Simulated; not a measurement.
# ZrO2, PBE: a self-consistent calculation at fixed positions

Program: an electronic-structure code (development build), plane waves with its own PAW datasets. The cell is a known structure type with other elements put in, then strained and with its atoms displaced. It was generated, and needn't be a real material.

## Input

Lengths are in Å, energies in eV and positions fractional. Keys for the starting density, mixing and convergence are left out.

```yaml
crystal:
  lattice:
    - [0.009207, 2.51082, 2.442615]
    - [2.481128, 0.058574, 2.393248]
    - [2.51645, 2.496775, 0.023252]
  atoms:
    - { symbol: Zr, position: [0.991463, 0.02426, 0.023746] }
    - { symbol: O, position: [0.294223, 0.282261, 0.22838] }
    - { symbol: O, position: [0.720064, 0.717322, 0.761408] }
kpoints:
  mp_grid: { grid: [6, 6, 6], shift: [0.5, 0.5, 0.0] }
magnetization:
  spin_polarized: false
scf:
  occupations: { method: fermi_dirac }
  lower_state_search: "off"
hamiltonian:
  pseudopotentials: { kind: paw }
  xc: pbe
basis:
  ecutwfc: 420
```

## Result

- Free energy: -5322.3311 eV per cell, -1774.1104 eV per atom (its zero depends on the PAW datasets)
- Energy extrapolated to zero smearing: -5322.3311 eV per cell
- Valence electrons: 24
- k-points at the start of the run: 108
- Spin: not polarised

Electrons near each atom are the smooth valence density's integral over a sphere (radii in Å: Zr 1.40, O 0.95). The spheres may overlap, only waves up to 11 Å⁻¹ are summed, and the values aren't ionic charges.

| Atom | Electrons |
|---|---|
| Zr 1 | 10.77 |
| O 2 | 5.91 |
| O 3 | 5.93 |

Long-wave Fourier components of the smooth valence density, as its integral over the cell times exp(-iG·r), in electrons:

| h k l | d, Å | Re | Im |
|---|---|---|---|
| 1 1 1 | 2.872 | 8.37 | -1.41 |
| 1 0 0 | 2.859 | 3.57 | 0.38 |
| 0 0 1 | 2.835 | 6.38 | -0.79 |
| 0 1 0 | 2.782 | 3.61 | -0.81 |
| 0 1 1 | 2.494 | -3.48 | -1.68 |
| 1 0 1 | 2.473 | -3.27 | -0.35 |
| 1 1 0 | 2.405 | -2.58 | -0.14 |
| 1 1 2 | 1.772 | 7.27 | -0.85 |
| 2 1 1 | 1.751 | 6.58 | -0.70 |
| 1 0 -1 | 1.741 | 6.95 | 0.09 |
| 1 -1 0 | 1.740 | 7.16 | 0.21 |
| 1 2 1 | 1.722 | 6.28 | -0.92 |
| 0 1 -1 | 1.699 | 6.68 | -0.14 |
| 2 1 2 | 1.507 | -0.29 | -0.44 |

This state isn't known to be the ground state.
